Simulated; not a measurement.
# S8Rh4Tl2Ta2, revPBE: a self-consistent calculation at fixed positions

Program: an electronic-structure code (development build), plane waves with its own PAW datasets. The cell is a slab in vacuum. It was generated, and needn't be a real material.

## Input

Lengths are in Å, energies in eV and positions fractional. Keys for the starting density, mixing and convergence are left out.

```yaml
crystal:
  lattice:
    - [9.235471, 0.0, 0.0]
    - [0.338233, 7.234618, 0.0]
    - [0.0, 0.0, 16.870458]
  atoms:
    - { symbol: S, position: [0.802112, 0.001091, 0.030901] }
    - { symbol: S, position: [0.79828, 0.501774, 0.03321] }
    - { symbol: S, position: [0.369608, 0.006777, 0.267988] }
    - { symbol: S, position: [0.368467, 0.513901, 0.269473] }
    - { symbol: S, position: [0.7082, 0.761448, 0.21133] }
    - { symbol: S, position: [0.458332, 0.249784, 0.090742] }
    - { symbol: S, position: [0.08476, 0.754524, 0.156956] }
    - { symbol: S, position: [0.089916, 0.254493, 0.158284] }
    - { symbol: Rh, position: [0.83725, 0.756953, 0.108303] }
    - { symbol: Rh, position: [0.243889, 0.266326, 0.043705] }
    - { symbol: Rh, position: [0.135397, 0.010372, 0.233309] }
    - { symbol: Rh, position: [0.132363, 0.510971, 0.237142] }
    - { symbol: Tl, position: [0.417202, 0.7597, 0.097019] }
    - { symbol: Tl, position: [0.752277, 0.261221, 0.20469] }
    - { symbol: Ta, position: [0.915184, 0.754973, 0.262388] }
    - { symbol: Ta, position: [0.32809, 0.254553, 0.193002] }
kpoints:
  mp_grid: { grid: [2, 3, 1], shift: [0.0, 0.5, 0.0] }
magnetization:
  spin_polarized: false
scf:
  occupations: { method: fermi_dirac, width: 0.0119 }
  lower_state_search: "off"
hamiltonian:
  pseudopotentials: { kind: paw }
  xc: revpbe
basis:
  ecutwfc: 420
```

## Result

- Free energy: -75659.3010 eV per cell, -4728.7063 eV per atom (its zero depends on the PAW datasets)
- Energy extrapolated to zero smearing: -75659.2969 eV per cell
- Valence electrons: 168
- k-points at the start of the run: 4
- Spin: not polarised

Electrons near each atom are the smooth valence density's integral over a sphere (radii in Å: S 1.32, Rh 1.40, Tl 1.40, Ta 1.40). The spheres may overlap, only waves up to 11 Å⁻¹ are summed, and the values aren't ionic charges.

| Atom | Electrons |
|---|---|
| S 1 | 5.17 |
| S 2 | 5.11 |
| S 3 | 5.56 |
| S 4 | 5.46 |
| S 5 | 5.88 |
| S 6 | 5.82 |
| S 7 | 5.63 |
| S 8 | 5.78 |
| Rh 9 | 16.65 |
| Rh 10 | 16.31 |
| Rh 11 | 16.56 |
| Rh 12 | 16.57 |
| Tl 13 | 11.10 |
| Tl 14 | 11.10 |
| Ta 15 | 11.49 |
| Ta 16 | 12.08 |

Long-wave Fourier components of the smooth valence density, as its integral over the cell times exp(-iG·r), in electrons:

| h k l | d, Å | Re | Im |
|---|---|---|---|
| 0 0 1 | 16.870 | 72.5 | -125 |
| 1 0 0 | 9.225 | 23.3 | -24.3 |
| 0 0 2 | 8.435 | -48.0 | -72.2 |
| 1 0 1 | 8.094 | -19.0 | -26.5 |
| 1 0 -1 | 8.094 | 24.2 | 18.2 |
| 0 1 0 | 7.235 | -0.62 | 0.14 |
| 0 1 1 | 6.649 | 3.80 | -4.46 |
| 0 1 -1 | 6.649 | -4.34 | -4.61 |
| 1 0 2 | 6.225 | -25.1 | 12.1 |
| 1 0 -2 | 6.225 | -17.2 | 19.8 |
| 1 1 0 | 5.827 | -32.0 | 16.7 |
| 0 0 3 | 5.623 | -24.2 | 17.0 |
| 1 -1 0 | 5.568 | 31.4 | -13.4 |
| 1 1 1 | 5.507 | -7.31 | 21.6 |

This state isn't known to be the ground state.
